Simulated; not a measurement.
# LaBi2O4I, PBE: a self-consistent calculation at fixed positions

Program: an electronic-structure code (development build), plane waves with its own PAW datasets. The cell matches entry 1526533 of the Crystallography Open Database, at 1.014 times its volume per atom.

## Input

Lengths are in Å, energies in eV and positions fractional. Keys for the starting density, mixing and convergence are left out.

```yaml
crystal:
  lattice:
    - [4.019946, 0.0, 0.0]
    - [0.0, 4.019946, 0.0]
    - [0.0, 0.0, 9.701724]
  atoms:
    - { symbol: La, position: [0.0, 0.0, 0.0] }
    - { symbol: Bi, position: [0.5, 0.5, 0.7344] }
    - { symbol: Bi, position: [0.5, 0.5, 0.2656] }
    - { symbol: O, position: [0.5, 0.0, 0.847] }
    - { symbol: O, position: [0.0, 0.5, 0.847] }
    - { symbol: O, position: [0.5, 0.0, 0.153] }
    - { symbol: O, position: [0.0, 0.5, 0.153] }
    - { symbol: I, position: [0.0, 0.0, 0.5] }
kpoints:
  mp_grid: { grid: [5, 5, 2], shift: [0.0, 0.0, 0.0] }
magnetization:
  spin_polarized: false
scf:
  occupations: { method: fermi_dirac }
  lower_state_search: "off"
hamiltonian:
  pseudopotentials: { kind: paw }
  xc: pbe
basis:
  ecutwfc: 420
```

## Result

- Free energy: -40830.9801 eV per cell, -5103.8725 eV per atom (its zero depends on the PAW datasets)
- Energy extrapolated to zero smearing: -40830.9800 eV per cell
- Valence electrons: 82
- k-points at the start of the run: 12
- Spin: not polarised

Electrons near each atom are the smooth valence density's integral over a sphere (radii in Å: La 1.40, Bi 1.40, O 0.95, I 1.40). The spheres may overlap, only waves up to 11 Å⁻¹ are summed, and the values aren't ionic charges.

| Atom | Electrons |
|---|---|
| La 1 | 8.25 |
| Bi 2 | 12.65 |
| Bi 3 | 12.65 |
| O 4 | 5.66 |
| O 5 | 5.66 |
| O 6 | 5.66 |
| O 7 | 5.66 |
| I 8 | 15.13 |

Long-wave Fourier components of the smooth valence density, as its integral over the cell times exp(-iG·r), in electrons:

| h k l | d, Å | Re | Im |
|---|---|---|---|
| 0 0 1 | 9.702 | 4.47 | 0.00 |
| 0 0 2 | 4.851 | -8.73 | 0.00 |
| 0 1 0 | 4.020 | -1.37 | 0.00 |
| 1 0 0 | 4.020 | -1.37 | 0.00 |
| 0 1 1 | 3.714 | -4.38 | 0.00 |
| 0 1 -1 | 3.714 | -4.38 | 0.00 |
| 1 0 1 | 3.714 | -4.38 | 0.00 |
| 1 0 -1 | 3.714 | -4.38 | 0.00 |
| 0 0 3 | 3.234 | -19.6 | 0.00 |
| 0 1 2 | 3.095 | 30.5 | 0.00 |
| 0 1 -2 | 3.095 | 30.5 | 0.00 |
| 1 0 2 | 3.095 | 30.5 | 0.00 |
| 1 0 -2 | 3.095 | 30.5 | 0.00 |
| 1 1 0 | 2.842 | 10.6 | 0.00 |

This state isn't known to be the ground state.
